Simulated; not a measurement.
# CdPd, a composed functional: a self-consistent calculation at fixed positions

Program: an electronic-structure code (development build), plane waves with its own PAW datasets. The cell matches entry 1524979 of the Crystallography Open Database, at 1.032 times its volume per atom.

## Input

Lengths are in Å, energies in eV and positions fractional. Keys for the starting density, mixing and convergence are left out.

```yaml
crystal:
  lattice:
    - [3.05933075, 0.0, 0.0]
    - [0.0, 3.05933075, 0.0]
    - [0.0, 0.0, 3.66905468]
  atoms:
    - { symbol: Cd, position: [0.0, 0.0, 0.0] }
    - { symbol: Pd, position: [0.5, 0.5, 0.5] }
kpoints:
  mp_grid: { grid: [6, 6, 5], shift: [0.0, 0.0, 0.0] }
magnetization:
  spin_polarized: false
scf:
  occupations: { method: fermi_dirac }
  lower_state_search: "off"
hamiltonian:
  pseudopotentials: { kind: paw }
  xc: { exchange: r2scan, correlation: pbe }
basis:
  ecutwfc: 500
```

## Result

- Free energy: -15254.1567 eV per cell, -7627.0783 eV per atom (its zero depends on the PAW datasets)
- Energy extrapolated to zero smearing: -15254.1447 eV per cell
- Valence electrons: 38
- k-points at the start of the run: 30
- Spin: not polarised

Electrons near each atom are the smooth valence density's integral over a sphere (radii in Å: Cd 1.40, Pd 1.40). The spheres may overlap, only waves up to 11 Å⁻¹ are summed, and the values aren't ionic charges.

| Atom | Electrons |
|---|---|
| Cd 1 | 18.87 |
| Pd 2 | 17.30 |

Long-wave Fourier components of the smooth valence density, as its integral over the cell times exp(-iG·r), in electrons:

| h k l | d, Å | Re | Im |
|---|---|---|---|
| 0 0 1 | 3.669 | 1.72 | 0.00 |
| 0 1 0 | 3.059 | 1.77 | 0.00 |
| 1 0 0 | 3.059 | 1.77 | 0.00 |
| 0 1 1 | 2.350 | 20.2 | 0.00 |
| 0 1 -1 | 2.350 | 20.2 | 0.00 |
| 1 0 1 | 2.350 | 20.2 | 0.00 |
| 1 0 -1 | 2.350 | 20.2 | 0.00 |
| 1 1 0 | 2.163 | 18.5 | 0.00 |
| 1 -1 0 | 2.163 | 18.5 | 0.00 |
| 1 1 1 | 1.863 | 1.80 | 0.00 |
| 1 1 -1 | 1.863 | 1.80 | 0.00 |
| 1 -1 1 | 1.863 | 1.80 | 0.00 |
| 1 -1 -1 | 1.863 | 1.80 | 0.00 |
| 0 0 2 | 1.835 | 14.7 | 0.00 |

This state isn't known to be the ground state.
